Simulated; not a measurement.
# Tm2GaCo3, a composed functional: a self-consistent calculation at fixed positions

Program: an electronic-structure code (development build), plane waves with its own PAW datasets. The cell is a crystal's, with a point defect. It was generated, and needn't be a real material.

## Input

Lengths are in Å, energies in eV and positions fractional. Keys for the starting density, mixing and convergence are left out.

```yaml
crystal:
  lattice:
    - [0.005525, 3.689339, 3.684009]
    - [3.680439, 0.00441, 3.685124]
    - [3.677479, 3.687493, 0.007371]
  atoms:
    - { symbol: Tm, position: [0.992195, 0.02794, 0.988422] }
    - { symbol: Tm, position: [0.25602, 0.237056, 0.252538] }
    - { symbol: Ga, position: [0.644936, 0.625385, 0.614997] }
    - { symbol: Co, position: [0.144181, 0.596365, 0.629561] }
    - { symbol: Co, position: [0.610131, 0.604495, 0.13425] }
    - { symbol: Co, position: [0.638462, 0.111863, 0.66625] }
kpoints:
  mp_grid: { grid: [4, 4, 4], shift: [0.0, 0.0, 0.0] }
magnetization:
  spin_polarized: false
scf:
  occupations: { method: fermi_dirac }
  lower_state_search: "off"
hamiltonian:
  pseudopotentials: { kind: paw }
  xc: { exchange: { rpw86: 0.69, slater: 0.31 }, correlation: pbe }
basis:
  ecutwfc: 420
```

## Result

- Free energy: -44842.7883 eV per cell, -7473.7981 eV per atom (its zero depends on the PAW datasets)
- Energy extrapolated to zero smearing: -44842.3178 eV per cell
- Valence electrons: 110
- k-points at the start of the run: 36
- Spin: not polarised

Electrons near each atom are the smooth valence density's integral over a sphere (radii in Å: Tm 1.40, Ga 1.40, Co 1.39). The spheres may overlap, only waves up to 11 Å⁻¹ are summed, and the values aren't ionic charges.

| Atom | Electrons |
|---|---|
| Tm 1 | 21.01 |
| Tm 2 | 21.00 |
| Ga 3 | 12.29 |
| Co 4 | 16.61 |
| Co 5 | 16.62 |
| Co 6 | 16.63 |

Long-wave Fourier components of the smooth valence density, as its integral over the cell times exp(-iG·r), in electrons:

| h k l | d, Å | Re | Im |
|---|---|---|---|
| 1 1 1 | 4.257 | -4.96 | -5.09 |
| 0 1 0 | 4.250 | -0.09 | -6.49 |
| 1 0 0 | 4.249 | -0.27 | -0.29 |
| 0 0 1 | 4.246 | 2.64 | 2.11 |
| 1 0 1 | 3.686 | -3.86 | 7.52 |
| 1 1 0 | 3.681 | 0.85 | 1.19 |
| 0 1 1 | 3.676 | 4.11 | 0.75 |
| 2 1 1 | 2.607 | 31.1 | 1.43 |
| 1 2 1 | 2.604 | 31.0 | 6.73 |
| 1 1 2 | 2.604 | 30.5 | -6.53 |
| 0 1 -1 | 2.602 | 25.6 | -6.33 |
| 1 -1 0 | 2.602 | 25.6 | 5.43 |
| 1 0 -1 | 2.598 | 25.3 | -0.88 |
| 2 1 2 | 2.224 | 30.2 | -21.5 |

This state isn't known to be the ground state.
